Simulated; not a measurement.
# PtRb2Cl6, Hartree-Fock: a self-consistent calculation at fixed positions

Program: an electronic-structure code (development build), plane waves with its own PAW datasets. The cell is strained, with displaced atoms. It was generated, and needn't be a real material.

## Input

Lengths are in Å, energies in eV and positions fractional. Keys for the starting density, mixing and convergence are left out.

```yaml
crystal:
  lattice:
    - [-0.025116, 4.920725, 4.906033]
    - [5.006405, -0.010103, 4.891021]
    - [5.076877, 4.976184, -0.080575]
  atoms:
    - { symbol: Pt, position: [0.995814, 0.004176, 0.004517] }
    - { symbol: Rb, position: [0.253381, 0.244125, 0.255111] }
    - { symbol: Rb, position: [0.752332, 0.759006, 0.731094] }
    - { symbol: Cl, position: [0.765245, 0.223401, 0.241965] }
    - { symbol: Cl, position: [0.254256, 0.750965, 0.233701] }
    - { symbol: Cl, position: [0.233502, 0.757148, 0.765866] }
    - { symbol: Cl, position: [0.76288, 0.228701, 0.770891] }
    - { symbol: Cl, position: [0.265356, 0.234295, 0.748078] }
    - { symbol: Cl, position: [0.761602, 0.769095, 0.246074] }
kpoints:
  mp_grid: { grid: [2, 2, 2], shift: [0, 0, 0] }
magnetization:
  spin_polarized: false
scf:
  occupations: { method: fermi_dirac }
hamiltonian:
  pseudopotentials: { kind: paw }
  xc: hf
basis:
  ecutwfc: 420
```

## Result

The hybrid ran on the mesh above. Its free energy and density were then corrected to a 3×3×3 mesh, by adding the change that a PBE run showed between the two meshes.

- Free energy: -25246.8386 eV per cell, -2805.2043 eV per atom (its zero depends on the PAW datasets)
- Valence electrons: 78
- k-points at the start of the run: 8
- Spin: not polarised

Electrons near each atom are the smooth valence density's integral over a sphere (radii in Å: Pt 1.40, Rb 1.40, Cl 1.28). The spheres may overlap, only waves up to 11 Å⁻¹ are summed, and the values aren't ionic charges.

| Atom | Electrons |
|---|---|
| Pt 1 | 16.82 |
| Rb 2 | 7.44 |
| Rb 3 | 7.44 |
| Cl 4 | 6.29 |
| Cl 5 | 6.25 |
| Cl 6 | 6.24 |
| Cl 7 | 6.29 |
| Cl 8 | 6.24 |
| Cl 9 | 6.28 |

Long-wave Fourier components of the smooth valence density, as its integral over the cell times exp(-iG·r), in electrons:

| h k l | d, Å | Re | Im |
|---|---|---|---|
| 0 0 1 | 5.831 | 16.5 | -0.46 |
| 1 0 0 | 5.745 | 16.5 | 0.28 |
| 0 1 0 | 5.724 | 19.2 | -0.25 |
| 1 1 1 | 5.707 | 18.5 | -0.50 |
| 0 1 1 | 5.053 | 12.6 | -1.00 |
| 1 0 1 | 4.953 | 12.6 | -0.56 |
| 1 1 0 | 4.938 | 12.5 | 2.23 |
| 1 0 -1 | 3.566 | 13.4 | 0.39 |
| 1 1 2 | 3.553 | 13.5 | -0.57 |
| 1 -1 0 | 3.522 | 13.4 | 1.44 |
| 0 1 -1 | 3.520 | 13.4 | -0.19 |
| 1 2 1 | 3.499 | 13.6 | -0.23 |
| 2 1 1 | 3.474 | 13.3 | 2.19 |
| 0 1 2 | 3.063 | 10.3 | -0.82 |

This state isn't known to be the ground state.
